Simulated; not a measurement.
# Cs2I2Cl6, r2SCAN: a self-consistent calculation at fixed positions

Program: an electronic-structure code (development build), plane waves with its own PAW datasets. The cell is a known structure type with other elements put in, then strained and with its atoms displaced. It was generated, and needn't be a real material.

## Input

Lengths are in Å, energies in eV and positions fractional. Keys for the starting density, mixing and convergence are left out.

```yaml
crystal:
  lattice:
    - [7.378468, -0.084103, 0.078269]
    - [-3.76207, 6.621249, -0.148732]
    - [0.065549, -0.105986, 6.13573]
  atoms:
    - { symbol: Cs, position: [0.339349, 0.643672, 0.743336] }
    - { symbol: Cs, position: [0.622564, 0.292819, 0.297694] }
    - { symbol: I, position: [0.034854, 0.055792, 0.94595] }
    - { symbol: I, position: [0.012335, 0.994958, 0.536284] }
    - { symbol: Cl, position: [0.09825, 0.823752, 0.258644] }
    - { symbol: Cl, position: [0.308349, 0.166865, 0.725282] }
    - { symbol: Cl, position: [0.13248, 0.299112, 0.244695] }
    - { symbol: Cl, position: [0.85763, 0.083054, 0.751351] }
    - { symbol: Cl, position: [0.705406, 0.827301, 0.251303] }
    - { symbol: Cl, position: [0.86577, 0.647442, 0.767353] }
kpoints:
  mp_grid: { grid: [3, 3, 3], shift: [0.0, 0.0, 0.5] }
magnetization:
  spin_polarized: false
scf:
  occupations: { method: gaussian, width: 0.0547 }
  lower_state_search: "off"
hamiltonian:
  pseudopotentials: { kind: paw }
  xc: r2scan
basis:
  ecutwfc: 500
```

## Result

- Free energy: -32918.9247 eV per cell, -3291.8925 eV per atom (its zero depends on the PAW datasets)
- Energy extrapolated to zero smearing: -32918.9247 eV per cell
- Valence electrons: 94
- k-points at the start of the run: 14
- Spin: not polarised

Electrons near each atom are the smooth valence density's integral over a sphere (radii in Å: Cs 1.40, I 1.40, Cl 1.28). The spheres may overlap, only waves up to 11 Å⁻¹ are summed, and the values aren't ionic charges.

| Atom | Electrons |
|---|---|
| Cs 1 | 6.67 |
| Cs 2 | 6.68 |
| I 3 | 16.25 |
| I 4 | 15.91 |
| Cl 5 | 6.32 |
| Cl 6 | 6.71 |
| Cl 7 | 6.37 |
| Cl 8 | 7.31 |
| Cl 9 | 6.27 |
| Cl 10 | 6.29 |

Long-wave Fourier components of the smooth valence density, as its integral over the cell times exp(-iG·r), in electrons:

| h k l | d, Å | Re | Im |
|---|---|---|---|
| 0 1 0 | 6.575 | 30.7 | -4.00 |
| 1 -1 0 | 6.494 | 36.4 | -0.61 |
| 1 0 0 | 6.374 | 33.6 | -3.82 |
| 0 0 1 | 6.132 | -3.05 | 8.11 |
| 0 1 -1 | 4.561 | -0.90 | -8.26 |
| 1 -1 1 | 4.538 | -2.16 | 12.1 |
| 1 0 1 | 4.423 | 5.22 | 5.25 |
| 1 0 -1 | 4.415 | -2.76 | -7.88 |
| 0 1 1 | 4.411 | -1.99 | 3.00 |
| 1 -1 -1 | 4.383 | 2.26 | -2.73 |
| 1 -2 0 | 3.805 | 25.0 | 6.63 |
| 1 1 0 | 3.732 | 19.8 | -1.91 |
| 2 -1 0 | 3.688 | 25.4 | -3.24 |
| 1 -2 1 | 3.292 | -12.1 | 15.3 |

This state isn't known to be the ground state.
